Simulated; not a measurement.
# CrSe, LC-ωPBE: a self-consistent calculation at fixed positions

Program: an electronic-structure code (development build), plane waves with its own PAW datasets. The cell is a known structure type with other elements put in, then strained and with its atoms displaced. It was generated, and needn't be a real material.

## Input

Lengths are in Å, energies in eV and positions fractional. Keys for the starting density, mixing and convergence are left out.

```yaml
crystal:
  lattice:
    - [-0.028096, 2.669227, 2.613894]
    - [2.572659, -0.014475, 2.600273]
    - [2.563682, 2.64663, -0.005499]
  atoms:
    - { symbol: Cr, position: [0.985694, 0.002669, 0.024093], spin: 3.0 }
    - { symbol: Se, position: [0.50513, 0.480768, 0.511898] }
kpoints:
  mp_grid: { grid: [6, 6, 6], shift: [0, 0, 0] }
magnetization:
  spin_polarized: true
scf:
  occupations: { method: fermi_dirac }
hamiltonian:
  pseudopotentials: { kind: paw }
  xc: lc_wpbe
basis:
  ecutwfc: 420
```

## Result

- Free energy: -8848.5258 eV per cell, -4424.2629 eV per atom (its zero depends on the PAW datasets)
- Energy extrapolated to zero smearing: -8848.5254 eV per cell
- Valence electrons: 30
- k-points at the start of the run: 112
- Spin: collinear
- Total spin moment of the cell: about 4.0 μB

Electrons near each atom are the smooth valence density's integral over a sphere (radii in Å: Cr 1.40, Se 1.40). The spheres may overlap, only waves up to 11 Å⁻¹ are summed, and the values aren't ionic charges. The spin moments are the program's own, from other spheres that don't overlap.

| Atom | Electrons | Spin moment, μB |
|---|---|---|
| Cr 1 | 13.10 | 3.61 |
| Se 2 | 15.32 | -0.12 |

Long-wave Fourier components of the smooth valence density, as the integral over the cell of the density times exp(-iG·r), in electrons:

| h k l | d, Å | Re | Im |
|---|---|---|---|
| 1 0 0 | 3.048 | -1.60 | 1.22 |
| 0 1 0 | 3.027 | -1.48 | -1.50 |
| 0 0 1 | 3.014 | -1.63 | -0.61 |
| 1 1 1 | 3.005 | -1.57 | -0.90 |
| 1 0 1 | 2.665 | 18.6 | -1.60 |
| 1 1 0 | 2.610 | 18.3 | 1.49 |
| 0 1 1 | 2.582 | 18.1 | -0.98 |
| 1 -1 0 | 1.868 | 13.3 | -0.44 |
| 2 1 1 | 1.867 | 13.4 | -0.06 |
| 0 1 -1 | 1.862 | 13.2 | 2.23 |
| 1 0 -1 | 1.842 | 13.1 | 1.77 |
| 1 1 2 | 1.841 | 13.1 | -1.83 |
| 1 2 1 | 1.829 | 13.0 | 0.37 |
| 2 0 1 | 1.608 | -0.95 | 1.00 |

A later search on this cell and these settings reached a state 117 meV per atom lower, so the state above isn't the ground state.
